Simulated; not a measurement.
# CrSe2Y, PBE with spin-orbit coupling: a self-consistent calculation at fixed positions

Program: an electronic-structure code (development build), plane waves with its own PAW datasets. The cell is a known structure type with other elements put in, then strained and with its atoms displaced. It was generated, and needn't be a real material.

## Input

Lengths are in Å, energies in eV and positions fractional. Keys for the starting density, mixing and convergence are left out.

```yaml
crystal:
  lattice:
    - [1.870108, 3.243836, 0.001868]
    - [-1.872658, 3.245308, 0.002349]
    - [-0.000838, 0.004241, 6.530319]
  atoms:
    - { symbol: Cr, position: [0.02787, 0.89473, 0.007187] }
    - { symbol: Se, position: [0.3131, 0.352209, 0.183458] }
    - { symbol: Se, position: [0.610412, 0.676794, 0.78509] }
    - { symbol: "Y", position: [0.977749, 0.021918, 0.491369] }
kpoints:
  mp_grid: { grid: [6, 6, 3], shift: [0.5, 0.0, 0.0] }
magnetization:
  noncollinear: true
  spin_orbit: true
scf:
  occupations: { method: fermi_dirac, width: 0.0301 }
hamiltonian:
  pseudopotentials: { kind: paw_fr }
  xc: pbe
basis:
  ecutwfc: 420
```

## Result

- Free energy: -18167.9163 eV per cell, -4541.9791 eV per atom (its zero depends on the PAW datasets)
- Energy extrapolated to zero smearing: -18167.9055 eV per cell
- Valence electrons: 57
- k-points at the start of the run: 54
- Spin: spinor wavefunctions, with every site's spin moment under 0.01 μB

Electrons near each atom are the smooth valence density's integral over a sphere (radii in Å: Cr 1.40, Se 1.40, Y 1.40). The spheres may overlap, only waves up to 11 Å⁻¹ are summed, and the values aren't ionic charges.

| Atom | Electrons |
|---|---|
| Cr 1 | 13.75 |
| Se 2 | 15.44 |
| Se 3 | 15.25 |
| Y 4 | 8.94 |

Long-wave Fourier components of the smooth valence density, as its integral over the cell times exp(-iG·r), in electrons:

| h k l | d, Å | Re | Im |
|---|---|---|---|
| 0 0 1 | 6.530 | 12.7 | -0.15 |
| 0 0 2 | 3.265 | -2.55 | -3.98 |
| 1 1 0 | 3.245 | 6.05 | 3.41 |
| 0 1 0 | 3.243 | 1.53 | 6.42 |
| 1 0 0 | 3.241 | 2.20 | -4.22 |
| 1 1 1 | 2.907 | 19.1 | 7.64 |
| 0 1 1 | 2.906 | -18.3 | 5.66 |
| 1 1 -1 | 2.904 | -18.4 | 3.95 |
| 0 1 -1 | 2.904 | 15.5 | 4.45 |
| 1 0 1 | 2.904 | -15.0 | -9.82 |
| 1 0 -1 | 2.903 | 16.3 | 0.14 |
| 1 1 2 | 2.303 | 24.9 | 8.50 |
| 0 1 2 | 2.302 | 8.54 | 3.94 |
| 1 0 2 | 2.301 | 10.9 | -1.18 |

A later search on this cell and these settings reached a state 163 meV per atom lower, so the state above isn't the ground state.
